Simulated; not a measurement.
# Na2Co2F8, PBE: a self-consistent calculation at fixed positions

Program: an electronic-structure code (development build), plane waves with its own PAW datasets. The cell is a known structure type with other elements put in, then strained and with its atoms displaced. It was generated, and needn't be a real material.

## Input

Lengths are in Å, energies in eV and positions fractional. Keys for the starting density, mixing and convergence are left out.

```yaml
crystal:
  lattice:
    - [5.803512, 0.071022, 0.012238]
    - [0.060571, 4.879637, 0.032716]
    - [-1.792236, 0.014469, 5.44539]
  atoms:
    - { symbol: Na, position: [0.508055, 0.500127, 0.025573] }
    - { symbol: Na, position: [0.498873, 0.002169, 0.477967] }
    - { symbol: Co, position: [0.002504, 0.480908, 0.499107] }
    - { symbol: Co, position: [0.00542, 0.976305, 0.021938] }
    - { symbol: F, position: [0.882969, 0.773811, 0.664106] }
    - { symbol: F, position: [0.109084, 0.276354, 0.820151] }
    - { symbol: F, position: [0.129886, 0.24369, 0.346472] }
    - { symbol: F, position: [0.892911, 0.731627, 0.182089] }
    - { symbol: F, position: [0.291145, 0.64706, 0.609371] }
    - { symbol: F, position: [0.695775, 0.147789, 0.898527] }
    - { symbol: F, position: [0.704045, 0.337791, 0.394417] }
    - { symbol: F, position: [0.312721, 0.837119, 0.102336] }
kpoints:
  mp_grid: { grid: [3, 4, 4], shift: [0.5, 0.0, 0.0] }
magnetization:
  spin_polarized: false
scf:
  occupations: { method: fermi_dirac }
  lower_state_search: "off"
hamiltonian:
  pseudopotentials: { kind: paw }
  xc: pbe
basis:
  ecutwfc: 420
```

## Result

- Free energy: -19694.0818 eV per cell, -1641.1735 eV per atom (its zero depends on the PAW datasets)
- Energy extrapolated to zero smearing: -19693.9475 eV per cell
- Valence electrons: 108
- k-points at the start of the run: 26
- Spin: not polarised

Electrons near each atom are the smooth valence density's integral over a sphere (radii in Å: Na 1.40, Co 1.39, F 0.96). The spheres may overlap, only waves up to 11 Å⁻¹ are summed, and the values aren't ionic charges.

| Atom | Electrons |
|---|---|
| Na 1 | 8.45 |
| Na 2 | 8.38 |
| Co 3 | 17.79 |
| Co 4 | 17.24 |
| F 5 | 6.65 |
| F 6 | 6.64 |
| F 7 | 6.73 |
| F 8 | 6.72 |
| F 9 | 6.70 |
| F 10 | 6.68 |
| F 11 | 6.73 |
| F 12 | 6.73 |

Long-wave Fourier components of the smooth valence density, as its integral over the cell times exp(-iG·r), in electrons:

| h k l | d, Å | Re | Im |
|---|---|---|---|
| 1 0 0 | 5.515 | 25.5 | -0.76 |
| 0 0 1 | 5.449 | -1.47 | -4.11 |
| 0 1 0 | 4.878 | -0.67 | 0.28 |
| 1 0 -1 | 4.669 | -2.17 | -0.30 |
| 1 1 0 | 3.705 | 2.14 | 1.69 |
| 0 1 1 | 3.659 | 22.4 | 3.14 |
| 0 1 -1 | 3.611 | 20.7 | 5.87 |
| 1 -1 0 | 3.605 | -4.31 | 0.24 |
| 1 1 -1 | 3.393 | 44.8 | 3.67 |
| 1 0 1 | 3.385 | -1.36 | 1.41 |
| 1 -1 -1 | 3.353 | 43.8 | -2.40 |
| 2 0 -1 | 2.842 | 0.34 | 3.13 |
| 1 1 1 | 2.815 | 26.3 | 0.27 |
| 1 0 -2 | 2.814 | 8.53 | 2.41 |

This state isn't known to be the ground state.
